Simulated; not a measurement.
# Ag6Sn2, HSE06: a self-consistent calculation at fixed positions

Program: an electronic-structure code (development build), plane waves with its own PAW datasets. The cell is a known structure type with other elements put in, at an estimated volume. It was generated, and needn't be a real material.

## Input

Lengths are in Å, energies in eV and positions fractional. Keys for the starting density, mixing and convergence are left out.

```yaml
crystal:
  lattice:
    - [5.930162, 0.0, 0.0]
    - [0.0, 4.666357, 0.0]
    - [0.0, 0.0, 5.12003]
  atoms:
    - { symbol: Ag, position: [0.0, 0.5, 0.667] }
    - { symbol: Ag, position: [0.5, 0.0, 0.333] }
    - { symbol: Sn, position: [0.0, 0.0, 0.333] }
    - { symbol: Sn, position: [0.5, 0.5, 0.667] }
    - { symbol: Ag, position: [0.25, 0.0, 0.833] }
    - { symbol: Ag, position: [0.75, 0.0, 0.833] }
    - { symbol: Ag, position: [0.75, 0.5, 0.167] }
    - { symbol: Ag, position: [0.25, 0.5, 0.167] }
kpoints:
  mp_grid: { grid: [2, 3, 2], shift: [0, 0, 0] }
magnetization:
  spin_polarized: false
scf:
  occupations: { method: fermi_dirac }
hamiltonian:
  pseudopotentials: { kind: paw }
  xc: hse06
basis:
  ecutwfc: 420
```

## Result

The hybrid ran on the mesh above. Its free energy and density were then corrected to a 3×4×4 mesh, by adding the change that a PBE run showed between the two meshes.

- Free energy: -57619.5702 eV per cell, -7202.4463 eV per atom (its zero depends on the PAW datasets)
- Valence electrons: 142
- k-points at the start of the run: 8
- Spin: not polarised

Electrons near each atom are the smooth valence density's integral over a sphere (radii in Å: Ag 1.40, Sn 1.40). The spheres may overlap, only waves up to 11 Å⁻¹ are summed, and the values aren't ionic charges.

| Atom | Electrons |
|---|---|
| Ag 1 | 18.18 |
| Ag 2 | 18.18 |
| Sn 3 | 12.30 |
| Sn 4 | 12.30 |
| Ag 5 | 18.18 |
| Ag 6 | 18.18 |
| Ag 7 | 18.18 |
| Ag 8 | 18.18 |

Long-wave Fourier components of the smooth valence density, as its integral over the cell times exp(-iG·r), in electrons:

| h k l | d, Å | Re | Im |
|---|---|---|---|
| 0 0 1 | 5.120 | 5.05 | 0.00 |
| 1 0 1 | 3.875 | 0.00 | 8.48 |
| 1 0 -1 | 3.875 | 0.00 | -8.48 |
| 1 1 0 | 3.667 | -9.69 | 0.00 |
| 1 -1 0 | 3.667 | -9.69 | 0.00 |
| 0 1 1 | 3.449 | 0.00 | 8.27 |
| 0 1 -1 | 3.449 | 0.00 | -8.27 |
| 1 1 1 | 2.981 | 4.49 | 0.00 |
| 1 1 -1 | 2.981 | 4.49 | 0.00 |
| 1 -1 1 | 2.981 | 4.49 | 0.00 |
| 1 -1 -1 | 2.981 | 4.49 | 0.00 |
| 2 0 0 | 2.965 | -8.98 | 0.00 |
| 2 0 1 | 2.566 | -40.2 | 0.00 |
| 2 0 -1 | 2.566 | -40.2 | 0.00 |

This state isn't known to be the ground state.
